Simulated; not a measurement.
# Yb2Nb4, HSE06: a self-consistent calculation at fixed positions

Program: an electronic-structure code (development build), plane waves with its own PAW datasets. The cell is a known structure type with other elements put in, at an estimated volume. It was generated, and needn't be a real material.

## Input

Lengths are in Å, energies in eV and positions fractional. Keys for the starting density, mixing and convergence are left out.

```yaml
crystal:
  lattice:
    - [0.0, 3.844668, 3.844668]
    - [3.844668, 0.0, 3.844668]
    - [3.844668, 3.844668, 0.0]
  atoms:
    - { symbol: Yb, position: [0.0, 0.0, 0.0] }
    - { symbol: Yb, position: [0.25, 0.25, 0.25] }
    - { symbol: Nb, position: [0.625, 0.625, 0.625] }
    - { symbol: Nb, position: [0.125, 0.625, 0.625] }
    - { symbol: Nb, position: [0.625, 0.625, 0.125] }
    - { symbol: Nb, position: [0.625, 0.125, 0.625] }
kpoints:
  mp_grid: { grid: [2, 2, 2], shift: [0, 0, 0] }
magnetization:
  spin_polarized: false
scf:
  occupations: { method: gaussian, width: 0.0147 }
hamiltonian:
  pseudopotentials: { kind: paw }
  xc: hse06
basis:
  ecutwfc: 420
```

## Result

The hybrid ran on the mesh above. Its free energy and density were then corrected to a 4×4×4 mesh, by adding the change that a PBE run showed between the two meshes.

- Free energy: -45799.3418 eV per cell, -7633.2236 eV per atom (its zero depends on the PAW datasets)
- Valence electrons: 100
- Spin: not polarised

Electrons near each atom are the smooth valence density's integral over a sphere (radii in Å: Yb 1.40, Nb 1.40). The spheres may overlap, only waves up to 11 Å⁻¹ are summed, and the values aren't ionic charges.

| Atom | Electrons |
|---|---|
| Yb 1 | 22.35 |
| Yb 2 | 22.35 |
| Nb 3 | 11.73 |
| Nb 4 | 11.73 |
| Nb 5 | 11.73 |
| Nb 6 | 11.75 |

Long-wave Fourier components of the smooth valence density, as its integral over the cell times exp(-iG·r), in electrons:

| h k l | d, Å | Re | Im |
|---|---|---|---|
| 0 0 1 | 4.439 | 6.30 | -6.30 |
| 0 1 0 | 4.439 | 6.32 | -6.32 |
| 1 0 0 | 4.439 | 6.30 | -6.30 |
| 1 1 1 | 4.439 | 6.30 | 6.30 |
| 0 1 -1 | 2.719 | 31.2 | 0.00 |
| 1 0 -1 | 2.719 | 31.3 | 0.00 |
| 1 1 2 | 2.719 | 31.3 | 0.00 |
| 1 2 1 | 2.719 | 31.2 | 0.00 |
| 1 -1 0 | 2.719 | 31.2 | 0.00 |
| 2 1 1 | 2.719 | 31.3 | 0.00 |
| 0 1 2 | 2.318 | 20.5 | 20.5 |
| 0 2 1 | 2.318 | 20.5 | 20.5 |
| 1 0 2 | 2.318 | 20.5 | 20.5 |
| 1 1 -1 | 2.318 | 20.5 | -20.5 |

This state isn't known to be the ground state.
